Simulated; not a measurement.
# Ge2Ca4, r2SCAN: a self-consistent calculation at fixed positions

Program: an electronic-structure code (development build), plane waves with its own PAW datasets. The cell is strained, with displaced atoms. It was generated, and needn't be a real material.

## Input

Lengths are in Å, energies in eV and positions fractional. Keys for the starting density, mixing and convergence are left out.

```yaml
crystal:
  lattice:
    - [3.019874, 4.758629, -0.012629]
    - [-2.863829, 4.668536, 0.021436]
    - [-0.044358, 0.006621, 7.385337]
  atoms:
    - { symbol: Ge, position: [0.311123, 0.347003, 0.331587] }
    - { symbol: Ge, position: [0.651753, 0.682598, 0.740481] }
    - { symbol: Ca, position: [0.941307, 0.025346, 0.033747] }
    - { symbol: Ca, position: [0.080702, 0.924181, 0.471529] }
    - { symbol: Ca, position: [0.261009, 0.390302, 0.840239] }
    - { symbol: Ca, position: [0.686451, 0.591012, 0.265294] }
kpoints:
  mp_grid: { grid: [4, 4, 3], shift: [0.0, 0.5, 0.5] }
magnetization:
  spin_polarized: false
scf:
  occupations: { method: fermi_dirac }
  lower_state_search: "off"
hamiltonian:
  pseudopotentials: { kind: paw }
  xc: r2scan
basis:
  ecutwfc: 500
```

## Result

- Free energy: -15893.9860 eV per cell, -2648.9977 eV per atom (its zero depends on the PAW datasets)
- Energy extrapolated to zero smearing: -15893.9710 eV per cell
- Valence electrons: 68
- k-points at the start of the run: 24
- Spin: not polarised

Electrons near each atom are the smooth valence density's integral over a sphere (radii in Å: Ge 1.40, Ca 1.40). The spheres may overlap, only waves up to 11 Å⁻¹ are summed, and the values aren't ionic charges.

| Atom | Electrons |
|---|---|
| Ge 1 | 12.74 |
| Ge 2 | 12.64 |
| Ca 3 | 8.33 |
| Ca 4 | 8.35 |
| Ca 5 | 8.31 |
| Ca 6 | 8.37 |

Long-wave Fourier components of the smooth valence density, as the integral over the cell of the density times exp(-iG·r), in electrons:

| h k l | d, Å | Re | Im |
|---|---|---|---|
| 0 0 1 | 7.385 | -3.42 | -3.02 |
| 1 0 0 | 5.062 | -1.32 | -2.90 |
| 0 1 0 | 4.919 | -10.0 | 2.68 |
| 1 1 0 | 4.712 | -3.50 | -0.27 |
| 1 0 -1 | 4.193 | 9.32 | 9.17 |
| 1 0 1 | 4.158 | -3.64 | 3.06 |
| 0 1 1 | 4.115 | -9.03 | -3.10 |
| 0 1 -1 | 4.074 | 12.5 | -2.71 |
| 1 1 1 | 3.976 | 7.94 | -3.96 |
| 1 1 -1 | 3.968 | -5.74 | 6.17 |
| 0 0 2 | 3.692 | -13.6 | 14.6 |
| 1 0 -2 | 2.996 | 4.51 | -2.97 |
| 1 0 2 | 2.970 | 33.0 | -10.0 |
| 0 1 2 | 2.969 | 31.7 | -13.9 |

This state isn't known to be the ground state.
